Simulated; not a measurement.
# K3Cl3, PBE: a self-consistent calculation at fixed positions

Program: an electronic-structure code (development build), plane waves with its own PAW datasets. The cell is a known structure type with other elements put in, at an estimated volume. It was generated, and needn't be a real material.

## Input

Lengths are in Å, energies in eV and positions fractional. Keys for the starting density, mixing and convergence are left out.

```yaml
crystal:
  lattice:
    - [2.233601, 3.868729, 0.0]
    - [-4.467222, 0.0, 0.0]
    - [0.0, 0.0, 12.275653]
  atoms:
    - { symbol: K, position: [0.00143, 0.99976, 0.43596] }
    - { symbol: K, position: [0.00024, 0.00167, 0.76929] }
    - { symbol: K, position: [0.99833, 0.99858, 0.10263] }
    - { symbol: Cl, position: [0.66982, 0.33569, 0.60215] }
    - { symbol: Cl, position: [0.66431, 0.33413, 0.93549] }
    - { symbol: Cl, position: [0.66587, 0.33018, 0.26882] }
kpoints:
  mp_grid: { grid: [5, 5, 2], shift: [0.0, 0.0, 0.0] }
magnetization:
  spin_polarized: false
scf:
  occupations: { method: fermi_dirac }
  lower_state_search: "off"
hamiltonian:
  pseudopotentials: { kind: paw }
  xc: pbe
basis:
  ecutwfc: 420
```

## Result

- Free energy: -7863.3011 eV per cell, -1310.5502 eV per atom (its zero depends on the PAW datasets)
- Energy extrapolated to zero smearing: -7863.3011 eV per cell
- Valence electrons: 48
- k-points at the start of the run: 10
- Spin: not polarised

Electrons near each atom are the smooth valence density's integral over a sphere (radii in Å: K 1.40, Cl 1.28). The spheres may overlap, only waves up to 11 Å⁻¹ are summed, and the values aren't ionic charges.

| Atom | Electrons |
|---|---|
| K 1 | 7.80 |
| K 2 | 7.80 |
| K 3 | 7.80 |
| Cl 4 | 6.20 |
| Cl 5 | 6.20 |
| Cl 6 | 6.20 |

Long-wave Fourier components of the smooth valence density, as its integral over the cell times exp(-iG·r), in electrons:

| h k l | d, Å | Re | Im |
|---|---|---|---|
| 0 0 3 | 4.092 | -1.46 | -3.44 |
| 0 1 0 | 3.869 | 11.1 | -12.5 |
| 1 0 0 | 3.869 | 11.1 | 12.5 |
| 1 -1 0 | 3.869 | 11.1 | -12.5 |
| 0 1 1 | 3.690 | 0.05 | -0.11 |
| 0 1 -1 | 3.690 | -0.01 | 0.14 |
| 1 0 1 | 3.690 | -0.11 | 0.08 |
| 1 0 -1 | 3.690 | -0.12 | -0.01 |
| 1 -1 1 | 3.690 | 0.07 | 0.09 |
| 1 -1 -1 | 3.690 | 0.12 | -0.06 |
| 0 1 2 | 3.273 | -0.01 | 0.18 |
| 0 1 -2 | 3.273 | -0.18 | 0.08 |
| 1 0 2 | 3.273 | 0.15 | -0.12 |
| 1 0 -2 | 3.273 | -0.15 | 0.10 |

This state isn't known to be the ground state.
